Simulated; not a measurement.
# Ru12C4, a composed functional: a self-consistent calculation at fixed positions

Program: an electronic-structure code (development build), plane waves with its own PAW datasets. The cell is a known structure type with other elements put in, then strained and with its atoms displaced. It was generated, and needn't be a real material.

## Input

Lengths are in Å, energies in eV and positions fractional. Keys for the starting density, mixing and convergence are left out.

```yaml
crystal:
  lattice:
    - [5.426872, -0.070167, 0.039248]
    - [-0.093199, 7.332414, 0.036162]
    - [0.034864, 0.024184, 4.634854]
  atoms:
    - { symbol: Ru, position: [0.184397, 0.064333, 0.308015] }
    - { symbol: Ru, position: [0.313831, 0.961024, 0.807412] }
    - { symbol: Ru, position: [0.691787, 0.42996, 0.154651] }
    - { symbol: Ru, position: [0.829433, 0.538176, 0.674831] }
    - { symbol: Ru, position: [0.812004, 0.932499, 0.659413] }
    - { symbol: Ru, position: [0.687238, 0.0643, 0.181787] }
    - { symbol: Ru, position: [0.280975, 0.555042, 0.867727] }
    - { symbol: Ru, position: [0.177085, 0.454016, 0.356968] }
    - { symbol: Ru, position: [0.022671, 0.240564, 0.82891] }
    - { symbol: Ru, position: [0.438451, 0.731313, 0.32375] }
    - { symbol: Ru, position: [0.54145, 0.247349, 0.658031] }
    - { symbol: Ru, position: [0.001127, 0.747648, 0.1499] }
    - { symbol: C, position: [0.906397, 0.255274, 0.450868] }
    - { symbol: C, position: [0.605488, 0.765758, 0.949775] }
    - { symbol: C, position: [0.375761, 0.266435, 0.068902] }
    - { symbol: C, position: [0.126397, 0.724561, 0.578591] }
kpoints:
  mp_grid: { grid: [4, 3, 4], shift: [0.0, 0.0, 0.5] }
magnetization:
  spin_polarized: false
scf:
  occupations: { method: fermi_dirac, width: 0.0135 }
  lower_state_search: "off"
hamiltonian:
  pseudopotentials: { kind: paw }
  xc: { exchange: { b88: 0.64, rpbe: 0.36 }, correlation: vwn5 }
basis:
  ecutwfc: 420
```

## Result

- Free energy: -72311.0411 eV per cell, -4519.4401 eV per atom (its zero depends on the PAW datasets)
- Energy extrapolated to zero smearing: -72311.0366 eV per cell
- Valence electrons: 208
- k-points at the start of the run: 24
- Spin: not polarised

Electrons near each atom are the smooth valence density's integral over a sphere (radii in Å: Ru 1.40, C 1.06). The spheres may overlap, only waves up to 11 Å⁻¹ are summed, and the values aren't ionic charges.

| Atom | Electrons |
|---|---|
| Ru 1 | 15.60 |
| Ru 2 | 15.51 |
| Ru 3 | 15.55 |
| Ru 4 | 15.64 |
| Ru 5 | 15.45 |
| Ru 6 | 15.43 |
| Ru 7 | 15.77 |
| Ru 8 | 15.88 |
| Ru 9 | 15.83 |
| Ru 10 | 15.76 |
| Ru 11 | 15.57 |
| Ru 12 | 15.56 |
| C 13 | 4.15 |
| C 14 | 3.86 |
| C 15 | 3.96 |
| C 16 | 4.07 |

Long-wave Fourier components of the smooth valence density, as its integral over the cell times exp(-iG·r), in electrons:

| h k l | d, Å | Re | Im |
|---|---|---|---|
| 0 1 0 | 7.330 | -2.31 | -4.01 |
| 1 0 0 | 5.425 | 6.51 | -5.20 |
| 0 0 1 | 4.634 | 1.40 | -0.19 |
| 1 -1 0 | 4.415 | -11.3 | 0.02 |
| 1 1 0 | 4.308 | 3.69 | 3.38 |
| 0 1 1 | 3.936 | 7.34 | 2.92 |
| 0 1 -1 | 3.899 | -9.52 | 0.50 |
| 0 2 0 | 3.665 | 12.9 | -4.36 |
| 1 0 1 | 3.550 | -5.52 | 1.72 |
| 1 0 -1 | 3.498 | 2.29 | -4.38 |
| 1 -1 1 | 3.206 | 1.01 | -2.45 |
| 1 -1 -1 | 3.187 | -3.83 | -2.15 |
| 1 1 1 | 3.184 | 6.85 | -7.93 |
| 1 1 -1 | 3.127 | 3.72 | 6.91 |

This state isn't known to be the ground state.
